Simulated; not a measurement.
# Ca4ILiP2, a composed functional: a self-consistent calculation at fixed positions

Program: an electronic-structure code (development build), plane waves with its own PAW datasets. The cell is a crystal's, with a point defect. It was generated, and needn't be a real material.

## Input

Lengths are in Å, energies in eV and positions fractional. Keys for the starting density, mixing and convergence are left out.

```yaml
crystal:
  lattice:
    - [6.187723, 3.549021, -0.121189]
    - [-2.021471, 3.477828, -0.019402]
    - [1.975232, 1.094133, 7.014596]
  atoms:
    - { symbol: Ca, position: [0.265115, 0.487458, 0.680544] }
    - { symbol: Ca, position: [0.768422, 0.987769, 0.685128] }
    - { symbol: Ca, position: [0.23301, 0.011164, 0.300731] }
    - { symbol: Ca, position: [0.7404, 0.53424, 0.296906] }
    - { symbol: I, position: [0.980003, 0.984769, 0.023908] }
    - { symbol: Li, position: [0.5059, 0.53258, 0.980627] }
    - { symbol: P, position: [0.015718, 0.458846, 0.498266] }
    - { symbol: P, position: [0.48382, 0.955271, 0.481791] }
kpoints:
  mp_grid: { grid: [2, 3, 2], shift: [0, 0, 0] }
magnetization:
  spin_polarized: false
scf:
  occupations: { method: fermi_dirac }
hamiltonian:
  pseudopotentials: { kind: paw }
  xc:
    exchange: pbe
    correlation: pbe
    exx: { coeff: 0.409, omega: 0.156 }
total_charge: 2
basis:
  ecutwfc: 420
```

## Result

The hybrid ran on the mesh above. Its free energy and density were then corrected to a 3×5×3 mesh, by adding the change that a PBE run showed between the two meshes.

- Free energy: -16531.4742 eV per cell, -2066.4343 eV per atom (its zero depends on the PAW datasets)
- Valence electrons: 68
- k-points at the start of the run: 8
- Spin: not polarised

Electrons near each atom are the smooth valence density's integral over a sphere (radii in Å: Ca 1.40, I 1.40, Li 1.40, P 1.39). The spheres may overlap, only waves up to 11 Å⁻¹ are summed, and the values aren't ionic charges.

| Atom | Electrons |
|---|---|
| Ca 1 | 8.53 |
| Ca 2 | 8.40 |
| Ca 3 | 8.56 |
| Ca 4 | 8.48 |
| I 5 | 15.13 |
| Li 6 | 2.19 |
| P 7 | 4.62 |
| P 8 | 4.58 |

Long-wave Fourier components of the smooth valence density, as its integral over the cell times exp(-iG·r), in electrons:

| h k l | d, Å | Re | Im |
|---|---|---|---|
| 0 0 1 | 7.052 | -3.81 | -3.29 |
| 1 0 0 | 6.827 | 13.4 | 1.13 |
| 1 0 1 | 5.821 | 12.2 | 0.94 |
| 1 0 -1 | 4.319 | 10.4 | 4.73 |
| 0 1 0 | 4.022 | 10.6 | 2.67 |
| 1 0 2 | 3.585 | 9.45 | -3.81 |
| 0 0 2 | 3.526 | -0.95 | -4.51 |
| 0 1 -1 | 3.509 | 8.51 | 3.42 |
| 2 0 1 | 3.496 | 12.7 | 1.12 |
| 0 1 1 | 3.479 | 10.6 | -0.98 |
| 1 -1 0 | 3.470 | 13.4 | 2.14 |
| 1 1 0 | 3.462 | 7.66 | 0.68 |
| 2 0 0 | 3.414 | -6.76 | 3.22 |
| 1 -1 1 | 3.325 | -6.74 | -3.64 |

This state isn't known to be the ground state.
